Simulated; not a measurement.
# FeCl6Rb2F, HSE06: a self-consistent calculation at fixed positions

Program: an electronic-structure code (development build), plane waves with its own PAW datasets. The cell is a known structure type with other elements put in, at an estimated volume. It was generated, and needn't be a real material.

## Input

Lengths are in Å, energies in eV and positions fractional. Keys for the starting density, mixing and convergence are left out.

```yaml
crystal:
  lattice:
    - [0.0, 4.810508, 4.810508]
    - [4.810508, 0.0, 4.810508]
    - [4.810508, 4.810508, 0.0]
  atoms:
    - { symbol: Fe, position: [0.0, 0.0, 0.0] }
    - { symbol: Cl, position: [0.7843, 0.2157, 0.2157] }
    - { symbol: Cl, position: [0.2157, 0.7843, 0.2157] }
    - { symbol: Cl, position: [0.2157, 0.7843, 0.7843] }
    - { symbol: Cl, position: [0.7843, 0.2157, 0.7843] }
    - { symbol: Cl, position: [0.2157, 0.2157, 0.7843] }
    - { symbol: Cl, position: [0.7843, 0.7843, 0.2157] }
    - { symbol: Rb, position: [0.25, 0.25, 0.25] }
    - { symbol: Rb, position: [0.75, 0.75, 0.75] }
    - { symbol: F, position: [0.5, 0.5, 0.5] }
kpoints:
  mp_grid: { grid: [2, 2, 2], shift: [0, 0, 0] }
magnetization:
  spin_polarized: false
scf:
  occupations: { method: fermi_dirac, width: 0.0145 }
hamiltonian:
  pseudopotentials: { kind: paw }
  xc: hse06
basis:
  ecutwfc: 420
```

## Result

The hybrid ran on the mesh above. Its free energy and density were then corrected to a 3×3×3 mesh, by adding the change that a PBE run showed between the two meshes.

- Free energy: -18310.5859 eV per cell, -1831.0586 eV per atom (its zero depends on the PAW datasets)
- Valence electrons: 83
- k-points at the start of the run: 3
- Spin: not polarised

Electrons near each atom are the smooth valence density's integral over a sphere (radii in Å: Fe 1.40, Cl 1.28, Rb 1.40, F 0.96). The spheres may overlap, only waves up to 11 Å⁻¹ are summed, and the values aren't ionic charges.

| Atom | Electrons |
|---|---|
| Fe 1 | 17.40 |
| Cl 2 | 6.32 |
| Cl 3 | 6.32 |
| Cl 4 | 6.32 |
| Cl 5 | 6.32 |
| Cl 6 | 6.32 |
| Cl 7 | 6.32 |
| Rb 8 | 7.46 |
| Rb 9 | 7.46 |
| F 10 | 6.56 |

Long-wave Fourier components of the smooth valence density, as its integral over the cell times exp(-iG·r), in electrons:

| h k l | d, Å | Re | Im |
|---|---|---|---|
| 1 1 1 | 5.555 | 14.8 | 0.00 |
| 0 0 1 | 5.555 | 14.8 | 0.00 |
| 0 1 0 | 5.555 | 14.8 | 0.00 |
| 1 0 0 | 5.555 | 14.8 | 0.00 |
| 0 1 1 | 4.811 | 19.2 | 0.00 |
| 1 0 1 | 4.811 | 19.2 | 0.00 |
| 1 1 0 | 4.811 | 19.2 | 0.00 |
| 0 1 -1 | 3.401 | 20.8 | 0.00 |
| 1 0 -1 | 3.401 | 20.8 | 0.00 |
| 1 1 2 | 3.401 | 20.8 | 0.00 |
| 1 2 1 | 3.401 | 20.8 | 0.00 |
| 1 -1 0 | 3.401 | 20.8 | 0.00 |
| 2 1 1 | 3.401 | 20.8 | 0.00 |
| 0 1 2 | 2.901 | 4.49 | 0.00 |

This state isn't known to be the ground state.
